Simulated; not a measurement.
# HfGa, PBE: a self-consistent calculation at fixed positions

Program: an electronic-structure code (development build), plane waves with its own PAW datasets. The cell is a known structure type with other elements put in, then strained and with its atoms displaced. It was generated, and needn't be a real material.

## Input

Lengths are in Å, energies in eV and positions fractional. Keys for the starting density, mixing and convergence are left out.

```yaml
crystal:
  lattice:
    - [-0.041439, 2.644408, 2.625072]
    - [2.609118, -0.065516, 2.649149]
    - [2.562822, 2.62219, -0.019221]
  atoms:
    - { symbol: Hf, position: [0.487264, 0.494757, 0.542041] }
    - { symbol: Ga, position: [0.986753, 0.993796, 0.098533] }
kpoints:
  mp_grid: { grid: [6, 6, 6], shift: [0.5, 0.5, 0.5] }
magnetization:
  spin_polarized: false
scf:
  occupations: { method: fermi_dirac }
  lower_state_search: "off"
hamiltonian:
  pseudopotentials: { kind: paw }
  xc: pbe
basis:
  ecutwfc: 420
```

## Result

- Free energy: -19504.2988 eV per cell, -9752.1494 eV per atom (its zero depends on the PAW datasets)
- Energy extrapolated to zero smearing: -19504.2780 eV per cell
- Valence electrons: 39
- k-points at the start of the run: 108
- Spin: not polarised

Electrons near each atom are the smooth valence density's integral over a sphere (radii in Å: Hf 1.40, Ga 1.40). The spheres may overlap, only waves up to 11 Å⁻¹ are summed, and the values aren't ionic charges.

| Atom | Electrons |
|---|---|
| Hf 1 | 24.13 |
| Ga 2 | 12.66 |

Long-wave Fourier components of the smooth valence density, as its integral over the cell times exp(-iG·r), in electrons:

| h k l | d, Å | Re | Im |
|---|---|---|---|
| 0 1 0 | 3.100 | -8.46 | -0.22 |
| 1 0 0 | 3.063 | -8.36 | -0.64 |
| 0 0 1 | 3.028 | -9.41 | -0.78 |
| 1 1 1 | 2.999 | -9.15 | -1.76 |
| 1 0 1 | 2.665 | 22.9 | -7.26 |
| 1 1 0 | 2.647 | 24.1 | 2.81 |
| 0 1 1 | 2.606 | 22.2 | -8.18 |
| 1 -1 0 | 1.895 | 17.9 | 0.83 |
| 0 1 -1 | 1.893 | 16.1 | 7.35 |
| 2 1 1 | 1.863 | 17.1 | -3.41 |
| 1 2 1 | 1.858 | 16.8 | -4.18 |
| 1 0 -1 | 1.855 | 15.4 | 7.92 |
| 1 1 2 | 1.833 | 12.8 | -10.2 |
| 1 -1 1 | 1.625 | -4.07 | -1.14 |

This state isn't known to be the ground state.
